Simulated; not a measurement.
# TiTe2, revPBE with spin-orbit coupling: a self-consistent calculation at fixed positions

Program: an electronic-structure code (development build), plane waves with its own PAW datasets. The cell is a known structure type with other elements put in, at an estimated volume. It was generated, and needn't be a real material.

## Input

Lengths are in Å, energies in eV and positions fractional. Keys for the starting density, mixing and convergence are left out.

```yaml
crystal:
  lattice:
    - [2.187391, 3.788667, 0.0]
    - [-2.187391, 3.788667, 0.0]
    - [0.0, 0.0, 4.662468]
  atoms:
    - { symbol: Ti, position: [0.0, 0.0, 0.0], spin: 1, spin_axis: [0.0, 0.0, 1.0] }
    - { symbol: Te, position: [0.3333, 0.3334, 0.5] }
    - { symbol: Te, position: [0.6666, 0.6667, 0.5] }
kpoints:
  mp_grid: { grid: [5, 5, 4], shift: [0.0, 0.0, 0.5] }
magnetization:
  noncollinear: true
  spin_orbit: true
scf:
  occupations: { method: fermi_dirac }
hamiltonian:
  pseudopotentials: { kind: paw_fr }
  xc: revpbe
basis:
  ecutwfc: 420
```

## Result

- Free energy: -16475.4025 eV per cell, -5491.8008 eV per atom (its zero depends on the PAW datasets)
- Energy extrapolated to zero smearing: -16475.3274 eV per cell
- Valence electrons: 44
- k-points at the start of the run: 30
- Spin: spinor wavefunctions
- Total spin moment of the cell: about (0.0, 0.0, 2.2) μB

Electrons near each atom are the smooth valence density's integral over a sphere (radii in Å: Ti 1.40, Te 1.40). The spheres may overlap, only waves up to 11 Å⁻¹ are summed, and the values aren't ionic charges. The spin moments are the program's own, under a smooth weight round each atom that overlaps its neighbours', so an atom can show some of a neighbour's spin and they needn't add up to the total.

| Atom | Electrons | Spin moment (x, y, z), μB |
|---|---|---|
| Ti 1 | 10.49 | 0.00, 0.00, 1.57 |
| Te 2 | 14.49 | 0.00, 0.00, -0.04 |
| Te 3 | 14.49 | 0.00, 0.00, -0.04 |

Long-wave Fourier components of the smooth valence density, as its integral over the cell times exp(-iG·r), in electrons:

| h k l | d, Å | Re | Im |
|---|---|---|---|
| 0 0 1 | 4.662 | -15.5 | 0.00 |
| 0 1 0 | 3.789 | -2.64 | 0.00 |
| 1 0 0 | 3.789 | -2.64 | 0.00 |
| 1 1 0 | 3.789 | -2.63 | 0.00 |
| 0 1 1 | 2.940 | 16.3 | 0.00 |
| 0 1 -1 | 2.940 | 16.3 | 0.00 |
| 1 0 1 | 2.940 | 16.3 | 0.00 |
| 1 0 -1 | 2.940 | 16.3 | 0.00 |
| 1 1 1 | 2.940 | 16.3 | 0.00 |
| 1 1 -1 | 2.940 | 16.3 | 0.00 |
| 0 0 2 | 2.331 | 20.3 | 0.00 |
| 1 -1 0 | 2.187 | 19.0 | 0.01 |
| 1 2 0 | 2.187 | 19.0 | 0.00 |
| 2 1 0 | 2.187 | 19.0 | 0.00 |

This state isn't known to be the ground state.
